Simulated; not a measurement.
# Ge8Tb4Pt4, PBE: a self-consistent calculation at fixed positions

Program: an electronic-structure code (development build), plane waves with its own PAW datasets. The cell is strained, with displaced atoms. It was generated, and needn't be a real material.

## Input

Lengths are in Å, energies in eV and positions fractional. Keys for the starting density, mixing and convergence are left out.

```yaml
crystal:
  lattice:
    - [0.150594, -0.163581, 8.749546]
    - [4.397887, 0.100571, 0.074874]
    - [2.313012, 8.189841, -4.490474]
  atoms:
    - { symbol: Ge, position: [0.596218, 0.323361, 0.175263] }
    - { symbol: Ge, position: [0.415268, 0.594806, 0.851795] }
    - { symbol: Ge, position: [0.628974, 0.173967, 0.58175] }
    - { symbol: Ge, position: [0.043949, 0.836603, 0.391995] }
    - { symbol: Ge, position: [0.332501, 0.809373, 0.362447] }
    - { symbol: Ge, position: [0.922997, 0.183746, 0.584243] }
    - { symbol: Tb, position: [0.22287, 0.087589, 0.004903] }
    - { symbol: Tb, position: [0.789165, 0.992912, 0.031465] }
    - { symbol: Pt, position: [0.395169, 0.378145, 0.307866] }
    - { symbol: Pt, position: [0.095957, 0.610965, 0.731197] }
    - { symbol: Pt, position: [0.602221, 0.592453, 0.711921] }
    - { symbol: Pt, position: [0.885673, 0.374994, 0.284178] }
    - { symbol: Ge, position: [0.059314, 0.470475, 0.12998] }
    - { symbol: Ge, position: [0.974196, 0.547726, 0.863748] }
    - { symbol: Tb, position: [0.718882, 0.817142, 0.409403] }
    - { symbol: Tb, position: [0.316869, 0.201255, 0.617207] }
kpoints:
  mp_grid: { grid: [3, 4, 3], shift: [0.5, 0.5, 0.0] }
magnetization:
  spin_polarized: false
scf:
  occupations: { method: fermi_dirac }
  lower_state_search: "off"
hamiltonian:
  pseudopotentials: { kind: paw }
  xc: pbe
basis:
  ecutwfc: 420
```

## Result

- Free energy: -124213.5605 eV per cell, -7763.3475 eV per atom (its zero depends on the PAW datasets)
- Energy extrapolated to zero smearing: -124211.9394 eV per cell
- Valence electrons: 260
- k-points at the start of the run: 18
- Spin: not polarised

Electrons near each atom are the smooth valence density's integral over a sphere (radii in Å: Ge 1.40, Tb 1.40, Pt 1.40). The spheres may overlap, only waves up to 11 Å⁻¹ are summed, and the values aren't ionic charges.

| Atom | Electrons |
|---|---|
| Ge 1 | 13.38 |
| Ge 2 | 13.12 |
| Ge 3 | 13.32 |
| Ge 4 | 13.14 |
| Ge 5 | 13.34 |
| Ge 6 | 13.14 |
| Tb 7 | 17.04 |
| Tb 8 | 16.88 |
| Pt 9 | 17.40 |
| Pt 10 | 17.61 |
| Pt 11 | 17.03 |
| Pt 12 | 17.34 |
| Ge 13 | 13.29 |
| Ge 14 | 14.14 |
| Tb 15 | 17.15 |
| Tb 16 | 16.93 |

Long-wave Fourier components of the smooth valence density, as its integral over the cell times exp(-iG·r), in electrons:

| h k l | d, Å | Re | Im |
|---|---|---|---|
| 0 0 1 | 8.047 | -18.6 | -6.74 |
| 1 0 -1 | 7.809 | 4.43 | -5.73 |
| 1 0 0 | 7.559 | 8.12 | 1.01 |
| 1 0 -2 | 4.654 | 0.21 | 4.28 |
| 1 0 1 | 4.495 | 23.5 | -10.8 |
| 2 0 -1 | 4.370 | -23.5 | -18.0 |
| 0 1 1 | 4.289 | -23.3 | -13.5 |
| 0 1 0 | 4.187 | -21.7 | -13.0 |
| 0 0 2 | 4.023 | -13.4 | 1.93 |
| 1 1 0 | 3.982 | -1.58 | 16.5 |
| 2 0 -2 | 3.905 | -3.53 | -4.67 |
| 1 -1 -1 | 3.870 | 1.26 | -0.07 |
| 2 0 0 | 3.779 | 3.67 | 4.81 |
| 1 1 1 | 3.605 | -3.23 | -9.23 |

This state isn't known to be the ground state.
